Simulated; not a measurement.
# YB2Ru3, PBE: a self-consistent calculation at fixed positions

Program: an electronic-structure code (development build), plane waves with its own PAW datasets. The cell is strained, with displaced atoms. It was generated, and needn't be a real material.

## Input

Lengths are in Å, energies in eV and positions fractional. Keys for the starting density, mixing and convergence are left out.

```yaml
crystal:
  lattice:
    - [5.413115, 0.019741, -0.010727]
    - [-2.689461, 4.634637, -0.00961]
    - [-0.005926, -0.009552, 2.997689]
  atoms:
    - { symbol: "Y", position: [0.004898, 0.995216, 0.980635] }
    - { symbol: B, position: [0.330166, 0.672543, 0.007583] }
    - { symbol: B, position: [0.679803, 0.346569, 0.983005] }
    - { symbol: Ru, position: [0.503067, 0.990955, 0.507573] }
    - { symbol: Ru, position: [0.50194, 0.498901, 0.484786] }
    - { symbol: Ru, position: [0.996556, 0.494685, 0.495878] }
kpoints:
  mp_grid: { grid: [4, 4, 6], shift: [0.5, 0.5, 0.0] }
magnetization:
  spin_polarized: false
scf:
  occupations: { method: gaussian, width: 0.0146 }
  lower_state_search: "off"
hamiltonian:
  pseudopotentials: { kind: paw }
  xc: pbe
basis:
  ecutwfc: 420
```

## Result

- Free energy: -21799.1231 eV per cell, -3633.1872 eV per atom (its zero depends on the PAW datasets)
- Energy extrapolated to zero smearing: -21799.1229 eV per cell
- Valence electrons: 65
- k-points at the start of the run: 48
- Spin: not polarised

Electrons near each atom are the smooth valence density's integral over a sphere (radii in Å: Y 1.40, B 1.15, Ru 1.40). The spheres may overlap, only waves up to 11 Å⁻¹ are summed, and the values aren't ionic charges.

| Atom | Electrons |
|---|---|
| Y 1 | 9.05 |
| B 2 | 3.31 |
| B 3 | 3.30 |
| Ru 4 | 15.66 |
| Ru 5 | 15.63 |
| Ru 6 | 15.71 |

Long-wave Fourier components of the smooth valence density, as the integral over the cell of the density times exp(-iG·r), in electrons:

| h k l | d, Å | Re | Im |
|---|---|---|---|
| 1 0 0 | 4.692 | -7.05 | 0.51 |
| 1 -1 0 | 4.662 | -7.30 | 0.34 |
| 0 1 0 | 4.644 | -7.31 | 0.59 |
| 0 0 1 | 2.998 | -20.9 | 0.02 |
| 2 -1 0 | 2.707 | -2.00 | -1.07 |
| 1 1 0 | 2.696 | -1.95 | -1.11 |
| 1 -2 0 | 2.679 | -1.91 | 0.81 |
| 1 0 -1 | 2.534 | 11.4 | -1.21 |
| 0 1 -1 | 2.526 | 11.1 | -1.79 |
| 1 -1 -1 | 2.522 | 11.0 | -0.36 |
| 1 -1 1 | 2.521 | 11.3 | -1.30 |
| 1 0 1 | 2.518 | 11.1 | 0.13 |
| 0 1 1 | 2.511 | 11.2 | 1.89 |
| 2 0 0 | 2.346 | 24.6 | -0.28 |

This state isn't known to be the ground state.
